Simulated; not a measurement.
# BiBa2Sb2, r2SCAN: a self-consistent calculation at fixed positions

Program: an electronic-structure code (development build), plane waves with its own PAW datasets. The cell is strained, with displaced atoms. It was generated, and needn't be a real material.

## Input

Lengths are in Å, energies in eV and positions fractional. Keys for the starting density, mixing and convergence are left out.

```yaml
crystal:
  lattice:
    - [-2.403075, 3.859345, 4.795985]
    - [4.797469, -0.004647, -0.000603]
    - [2.395637, 3.925437, -4.850918]
  atoms:
    - { symbol: Bi, position: [0.995903, 0.978302, 0.01127] }
    - { symbol: Ba, position: [0.684735, 0.277486, 0.262825] }
    - { symbol: Ba, position: [0.304371, 0.794155, 0.733078] }
    - { symbol: Sb, position: [0.697923, 0.568735, 0.68561] }
    - { symbol: Sb, position: [0.268927, 0.502, 0.329935] }
kpoints:
  mp_grid: { grid: [3, 4, 3], shift: [0.5, 0.0, 0.5] }
magnetization:
  spin_polarized: false
scf:
  occupations: { method: cold, width: 0.2074 }
  lower_state_search: "off"
hamiltonian:
  pseudopotentials: { kind: paw }
  xc: r2scan
basis:
  ecutwfc: 500
```

## Result

- Free energy: -37342.9156 eV per cell, -7468.5831 eV per atom (its zero depends on the PAW datasets)
- Energy extrapolated to zero smearing: -37342.9178 eV per cell
- Valence electrons: 65
- k-points at the start of the run: 19
- Spin: not polarised

Electrons near each atom are the smooth valence density's integral over a sphere (radii in Å: Bi 1.40, Ba 1.40, Sb 1.40). The spheres may overlap, only waves up to 11 Å⁻¹ are summed, and the values aren't ionic charges.

| Atom | Electrons |
|---|---|
| Bi 1 | 12.82 |
| Ba 2 | 7.38 |
| Ba 3 | 7.38 |
| Sb 4 | 13.16 |
| Sb 5 | 13.15 |

Long-wave Fourier components of the smooth valence density, as its integral over the cell times exp(-iG·r), in electrons:

| h k l | d, Å | Re | Im |
|---|---|---|---|
| 0 0 1 | 6.101 | -0.20 | -0.33 |
| 1 0 0 | 6.016 | 1.53 | -0.44 |
| 1 0 -1 | 4.823 | 23.2 | 4.40 |
| 1 -1 -1 | 4.296 | -6.05 | -7.66 |
| 0 1 0 | 4.295 | -10.5 | 6.21 |
| 1 -1 0 | 4.088 | 9.48 | -0.72 |
| 0 1 1 | 4.081 | 5.23 | 1.44 |
| 1 0 1 | 3.892 | 2.81 | -0.96 |
| 0 1 -1 | 3.130 | 26.2 | -1.99 |
| 1 -1 -2 | 3.127 | 22.0 | 5.20 |
| 2 -1 -1 | 3.107 | 16.3 | 3.04 |
| 1 1 0 | 3.103 | 14.7 | 0.02 |
| 0 0 2 | 3.050 | -10.0 | -0.24 |
| 2 0 0 | 3.008 | -12.9 | -3.27 |

This state isn't known to be the ground state.
